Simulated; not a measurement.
# Te8Rh4, r2SCAN: a self-consistent calculation at fixed positions

Program: an electronic-structure code (development build), plane waves with its own PAW datasets. The cell is a known structure type with other elements put in, at an estimated volume. It was generated, and needn't be a real material.

## Input

Lengths are in Å, energies in eV and positions fractional. Keys for the starting density, mixing and convergence are left out.

```yaml
crystal:
  lattice:
    - [6.473312, 0.0, 0.0]
    - [0.0, 6.473312, 0.0]
    - [0.0, 0.0, 6.473312]
  atoms:
    - { symbol: Te, position: [0.3729, 0.3729, 0.3729] }
    - { symbol: Te, position: [0.1271, 0.6271, 0.8729] }
    - { symbol: Te, position: [0.8729, 0.1271, 0.6271] }
    - { symbol: Te, position: [0.6271, 0.8729, 0.1271] }
    - { symbol: Te, position: [0.6271, 0.6271, 0.6271] }
    - { symbol: Te, position: [0.8729, 0.3729, 0.1271] }
    - { symbol: Te, position: [0.1271, 0.8729, 0.3729] }
    - { symbol: Te, position: [0.3729, 0.1271, 0.8729] }
    - { symbol: Rh, position: [0.0, 0.0, 0.0] }
    - { symbol: Rh, position: [0.5, 0.0, 0.5] }
    - { symbol: Rh, position: [0.5, 0.5, 0.0] }
    - { symbol: Rh, position: [0.0, 0.5, 0.5] }
kpoints:
  mp_grid: { grid: [3, 3, 3], shift: [0.5, 0.5, 0.5] }
magnetization:
  spin_polarized: false
scf:
  occupations: { method: fermi_dirac, width: 0.0121 }
  lower_state_search: "off"
hamiltonian:
  pseudopotentials: { kind: paw }
  xc: r2scan
basis:
  ecutwfc: 500
```

## Result

- Free energy: -81624.7431 eV per cell, -6802.0619 eV per atom (its zero depends on the PAW datasets)
- Energy extrapolated to zero smearing: -81624.7404 eV per cell
- Valence electrons: 196
- k-points at the start of the run: 4
- Spin: not polarised

Electrons near each atom are the smooth valence density's integral over a sphere (radii in Å: Te 1.40, Rh 1.40). The spheres may overlap, only waves up to 11 Å⁻¹ are summed, and the values aren't ionic charges.

| Atom | Electrons |
|---|---|
| Te 1 | 14.15 |
| Te 2 | 14.15 |
| Te 3 | 14.15 |
| Te 4 | 14.15 |
| Te 5 | 14.15 |
| Te 6 | 14.15 |
| Te 7 | 14.15 |
| Te 8 | 14.15 |
| Rh 9 | 16.39 |
| Rh 10 | 16.39 |
| Rh 11 | 16.39 |
| Rh 12 | 16.39 |

Long-wave Fourier components of the smooth valence density, as its integral over the cell times exp(-iG·r), in electrons:

| h k l | d, Å | Re | Im |
|---|---|---|---|
| 1 1 1 | 3.737 | 20.2 | 0.00 |
| 1 1 -1 | 3.737 | 20.2 | 0.00 |
| 1 -1 1 | 3.737 | 20.2 | 0.00 |
| 1 -1 -1 | 3.737 | 20.2 | 0.00 |
| 0 0 2 | 3.237 | 43.5 | 0.00 |
| 0 2 0 | 3.237 | 43.5 | 0.00 |
| 2 0 0 | 3.237 | 43.5 | 0.00 |
| 0 2 1 | 2.895 | 51.8 | 0.00 |
| 0 2 -1 | 2.895 | -51.8 | 0.00 |
| 1 0 2 | 2.895 | 51.8 | 0.00 |
| 1 0 -2 | 2.895 | -51.8 | 0.00 |
| 2 1 0 | 2.895 | 51.8 | 0.00 |
| 2 -1 0 | 2.895 | -51.8 | 0.00 |
| 1 1 2 | 2.643 | -33.2 | 0.00 |

This state isn't known to be the ground state.
